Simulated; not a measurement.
# Hf3Ge6, r2SCAN: a self-consistent calculation at fixed positions

Program: an electronic-structure code (development build), plane waves with its own PAW datasets. The cell is a known structure type with other elements put in, at an estimated volume. It was generated, and needn't be a real material.

## Input

Lengths are in Å, energies in eV and positions fractional. Keys for the starting density, mixing and convergence are left out.

```yaml
crystal:
  lattice:
    - [2.555614, 4.426452, 0.0]
    - [-2.555614, 4.426452, 0.0]
    - [0.0, 0.0, 6.979308]
  atoms:
    - { symbol: Hf, position: [0.5, 0.5, 0.5] }
    - { symbol: Hf, position: [0.5, 0.0, 0.83333] }
    - { symbol: Hf, position: [0.0, 0.5, 0.16667] }
    - { symbol: Ge, position: [0.16667, 0.16667, 0.5] }
    - { symbol: Ge, position: [0.83333, 0.33334, 0.83333] }
    - { symbol: Ge, position: [0.66666, 0.16667, 0.16667] }
    - { symbol: Ge, position: [0.83333, 0.83333, 0.5] }
    - { symbol: Ge, position: [0.16667, 0.66666, 0.83333] }
    - { symbol: Ge, position: [0.33334, 0.83333, 0.16667] }
kpoints:
  mp_grid: { grid: [4, 4, 3], shift: [0.0, 0.0, 0.0] }
magnetization:
  spin_polarized: false
scf:
  occupations: { method: fermi_dirac }
  lower_state_search: "off"
hamiltonian:
  pseudopotentials: { kind: paw }
  xc: r2scan
basis:
  ecutwfc: 500
```

## Result

- Free energy: -73020.5077 eV per cell, -8113.3897 eV per atom (its zero depends on the PAW datasets)
- Energy extrapolated to zero smearing: -73020.4655 eV per cell
- Valence electrons: 162
- k-points at the start of the run: 8
- Spin: not polarised

Electrons near each atom are the smooth valence density's integral over a sphere (radii in Å: Hf 1.40, Ge 1.40). The spheres may overlap, only waves up to 11 Å⁻¹ are summed, and the values aren't ionic charges.

| Atom | Electrons |
|---|---|
| Hf 1 | 24.03 |
| Hf 2 | 24.03 |
| Hf 3 | 24.03 |
| Ge 4 | 13.05 |
| Ge 5 | 13.05 |
| Ge 6 | 13.05 |
| Ge 7 | 13.05 |
| Ge 8 | 13.05 |
| Ge 9 | 13.05 |

Long-wave Fourier components of the smooth valence density, as the integral over the cell of the density times exp(-iG·r), in electrons:

| h k l | d, Å | Re | Im |
|---|---|---|---|
| 0 1 0 | 4.426 | -9.64 | 0.00 |
| 1 0 0 | 4.426 | -9.64 | 0.00 |
| 1 1 0 | 4.426 | -9.64 | 0.00 |
| 0 1 1 | 3.738 | 8.91 | 15.4 |
| 0 1 -1 | 3.738 | 8.91 | -15.4 |
| 1 0 1 | 3.738 | 8.91 | -15.4 |
| 1 0 -1 | 3.738 | 8.91 | 15.4 |
| 1 1 1 | 3.738 | -17.8 | 0.00 |
| 1 1 -1 | 3.738 | -17.8 | 0.00 |
| 0 1 2 | 2.740 | -7.08 | 12.3 |
| 0 1 -2 | 2.740 | -7.08 | -12.3 |
| 1 0 2 | 2.740 | -7.08 | -12.3 |
| 1 0 -2 | 2.740 | -7.08 | 12.3 |
| 1 1 2 | 2.740 | 14.2 | 0.00 |

This state isn't known to be the ground state.
